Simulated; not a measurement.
# NiI2, PBE: a self-consistent calculation at fixed positions

Program: an electronic-structure code (development build), plane waves with its own PAW datasets. The cell is a known structure type with other elements put in, then strained and with its atoms displaced. It was generated, and needn't be a real material.

## Input

Lengths are in Å, energies in eV and positions fractional. Keys for the starting density, mixing and convergence are left out.

```yaml
crystal:
  lattice:
    - [4.046765, -0.002459, 0.00481]
    - [-2.025512, 3.506066, -0.004343]
    - [-2.016194, 1.165834, 6.649015]
  atoms:
    - { symbol: Ni, position: [0.982972, 0.038859, 0.939828] }
    - { symbol: I, position: [0.32604, 0.711356, 0.764575] }
    - { symbol: I, position: [0.91122, 0.292145, 0.246781] }
kpoints:
  mp_grid: { grid: [5, 5, 3], shift: [0.5, 0.0, 0.5] }
magnetization:
  spin_polarized: false
scf:
  occupations: { method: fermi_dirac }
  lower_state_search: "off"
hamiltonian:
  pseudopotentials: { kind: paw }
  xc: pbe
basis:
  ecutwfc: 420
```

## Result

- Free energy: -20865.1412 eV per cell, -6955.0471 eV per atom (its zero depends on the PAW datasets)
- Energy extrapolated to zero smearing: -20865.0543 eV per cell
- Valence electrons: 52
- k-points at the start of the run: 38
- Spin: not polarised

Electrons near each atom are the smooth valence density's integral over a sphere (radii in Å: Ni 1.38, I 1.40). The spheres may overlap, only waves up to 11 Å⁻¹ are summed, and the values aren't ionic charges.

| Atom | Electrons |
|---|---|
| Ni 1 | 17.39 |
| I 2 | 15.12 |
| I 3 | 14.99 |

Long-wave Fourier components of the smooth valence density, as its integral over the cell times exp(-iG·r), in electrons:

| h k l | d, Å | Re | Im |
|---|---|---|---|
| 0 0 1 | 6.652 | 17.3 | 6.05 |
| 0 1 0 | 3.453 | 8.31 | -3.44 |
| 1 -1 -1 | 3.452 | 13.1 | 0.62 |
| 1 0 0 | 3.451 | 18.6 | -2.48 |
| 0 0 2 | 3.326 | -11.4 | 11.3 |
| 1 -1 0 | 3.311 | -2.90 | 19.6 |
| 0 1 1 | 3.306 | -7.36 | 2.89 |
| 1 0 -1 | 3.304 | -2.03 | 9.69 |
| 0 1 -1 | 2.869 | 29.2 | -7.35 |
| 1 0 1 | 2.869 | 25.1 | -7.00 |
| 1 -1 -2 | 2.865 | 27.3 | -17.0 |
| 1 -1 1 | 2.638 | 8.82 | 9.07 |
| 0 1 2 | 2.632 | 13.5 | 6.04 |
| 1 0 -2 | 2.631 | 4.91 | -3.50 |

This state isn't known to be the ground state.
